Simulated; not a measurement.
# Tm2O2Br2, a composed functional +U: a self-consistent calculation at fixed positions

Program: an electronic-structure code (development build), plane waves with its own PAW datasets. The cell is a known structure type with other elements put in, at an estimated volume. It was generated, and needn't be a real material.

## Input

Lengths are in Å, energies in eV and positions fractional. Keys for the starting density, mixing and convergence are left out.

```yaml
crystal:
  lattice:
    - [3.699421, 0.0, 0.0]
    - [0.0, 3.699421, 0.0]
    - [0.0, 0.0, 8.722846]
  atoms:
    - { symbol: Tm, position: [0.0, 0.5, 0.125] }
    - { symbol: Tm, position: [0.5, 0.0, 0.875] }
    - { symbol: O, position: [0.0, 0.0, 0.0] }
    - { symbol: O, position: [0.5, 0.5, 0.0] }
    - { symbol: Br, position: [0.0, 0.5, 0.68] }
    - { symbol: Br, position: [0.5, 0.0, 0.32] }
kpoints:
  mp_grid: { grid: [5, 5, 2], shift: [0.5, 0.5, 0.0] }
magnetization:
  spin_polarized: false
scf:
  occupations: { method: gaussian, width: 0.0379 }
hamiltonian:
  pseudopotentials: { kind: paw }
  xc: { exchange: r2scan, correlation: pbe }
  hubbard:
    projectors: all-electron-ortho-atomic
    sites: [{ species: Tm, l: f, u_eff: 7.35 }]
basis:
  ecutwfc: 500
```

## Result

- Free energy: -32571.8367 eV per cell, -5428.6395 eV per atom (its zero depends on the PAW datasets)
- Energy extrapolated to zero smearing: -32571.8367 eV per cell
- Valence electrons: 72
- k-points at the start of the run: 12
- Spin: not polarised

Electrons near each atom are the smooth valence density's integral over a sphere (radii in Å: Tm 1.40, O 0.95, Br 1.40). The spheres may overlap, only waves up to 11 Å⁻¹ are summed, and the values aren't ionic charges.

| Atom | Electrons |
|---|---|
| Tm 1 | 20.99 |
| Tm 2 | 20.99 |
| O 3 | 5.92 |
| O 4 | 5.92 |
| Br 5 | 6.19 |
| Br 6 | 6.19 |

Eigenvalues of the Hubbard occupation matrices (for one spin):

- Tm 1 4f: 0.03 1.00 1.00 1.00 1.00 1.00 1.00
- Tm 2 4f: 0.03 1.00 1.00 1.00 1.00 1.00 1.00

Long-wave Fourier components of the smooth valence density, as its integral over the cell times exp(-iG·r), in electrons:

| h k l | d, Å | Re | Im |
|---|---|---|---|
| 0 0 1 | 8.723 | 36.8 | 0.00 |
| 0 0 2 | 4.361 | 4.96 | 0.00 |
| 0 1 1 | 3.406 | 0.00 | 17.0 |
| 0 1 -1 | 3.406 | 0.00 | -17.0 |
| 1 0 1 | 3.406 | 0.00 | -17.0 |
| 1 0 -1 | 3.406 | 0.00 | 17.0 |
| 0 0 3 | 2.908 | -7.51 | 0.00 |
| 0 1 2 | 2.821 | 0.00 | 34.0 |
| 0 1 -2 | 2.821 | 0.00 | -34.0 |
| 1 0 2 | 2.821 | 0.00 | -34.0 |
| 1 0 -2 | 2.821 | 0.00 | 34.0 |
| 1 1 0 | 2.616 | -24.5 | 0.00 |
| 1 -1 0 | 2.616 | -24.5 | 0.00 |
| 1 1 1 | 2.506 | -10.0 | 0.00 |

This state isn't known to be the ground state.
